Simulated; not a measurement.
# Ba2Au2S2, Hartree-Fock: a self-consistent calculation at fixed positions

Program: an electronic-structure code (development build), plane waves with its own PAW datasets. The cell is a known structure type with other elements put in, at an estimated volume. It was generated, and needn't be a real material.

## Input

Lengths are in Å, energies in eV and positions fractional. Keys for the starting density, mixing and convergence are left out.

```yaml
crystal:
  lattice:
    - [3.142003, 3.912552, 0.0]
    - [3.142003, -3.912552, 0.0]
    - [0.0, 0.0, -6.499322]
  atoms:
    - { symbol: Ba, position: [0.373, 0.627, 0.75] }
    - { symbol: Ba, position: [0.627, 0.373, 0.25] }
    - { symbol: Au, position: [0.0, 0.0, 0.0] }
    - { symbol: Au, position: [0.0, 0.0, 0.5] }
    - { symbol: S, position: [0.792, 0.208, 0.75] }
    - { symbol: S, position: [0.208, 0.792, 0.25] }
kpoints:
  mp_grid: { grid: [2, 2, 2], shift: [0, 0, 0] }
magnetization:
  spin_polarized: false
scf:
  occupations: { method: fermi_dirac }
hamiltonian:
  pseudopotentials: { kind: paw }
  xc: hf
basis:
  ecutwfc: 420
```

## Result

The hybrid ran on the mesh above. Its free energy and density were then corrected to a 4×4×3 mesh, by adding the change that a PBE run showed between the two meshes.

- Free energy: -39579.8822 eV per cell, -6596.6470 eV per atom (its zero depends on the PAW datasets)
- Valence electrons: 70
- k-points at the start of the run: 6
- Spin: not polarised

Electrons near each atom are the smooth valence density's integral over a sphere (radii in Å: Ba 1.40, Au 1.40, S 1.32). The spheres may overlap, only waves up to 11 Å⁻¹ are summed, and the values aren't ionic charges.

| Atom | Electrons |
|---|---|
| Ba 1 | 7.35 |
| Ba 2 | 7.35 |
| Au 3 | 18.12 |
| Au 4 | 18.12 |
| S 5 | 5.61 |
| S 6 | 5.61 |

Long-wave Fourier components of the smooth valence density, as its integral over the cell times exp(-iG·r), in electrons:

| h k l | d, Å | Re | Im |
|---|---|---|---|
| 0 1 0 | 4.900 | 25.0 | 0.00 |
| 1 0 0 | 4.900 | 25.0 | 0.00 |
| 1 -1 0 | 3.913 | 21.5 | 0.00 |
| 0 1 1 | 3.912 | 0.12 | 0.00 |
| 0 1 -1 | 3.912 | -0.12 | 0.00 |
| 1 0 1 | 3.912 | -0.12 | 0.00 |
| 1 0 -1 | 3.912 | 0.12 | 0.00 |
| 1 -1 1 | 3.352 | -11.1 | 0.00 |
| 1 -1 -1 | 3.352 | 11.1 | 0.00 |
| 0 0 2 | 3.250 | 11.3 | 0.00 |
| 1 1 0 | 3.142 | 37.1 | 0.00 |
| 0 1 2 | 2.708 | 24.2 | 0.00 |
| 0 1 -2 | 2.708 | 24.2 | 0.00 |
| 1 0 2 | 2.708 | 24.2 | 0.00 |

This state isn't known to be the ground state.
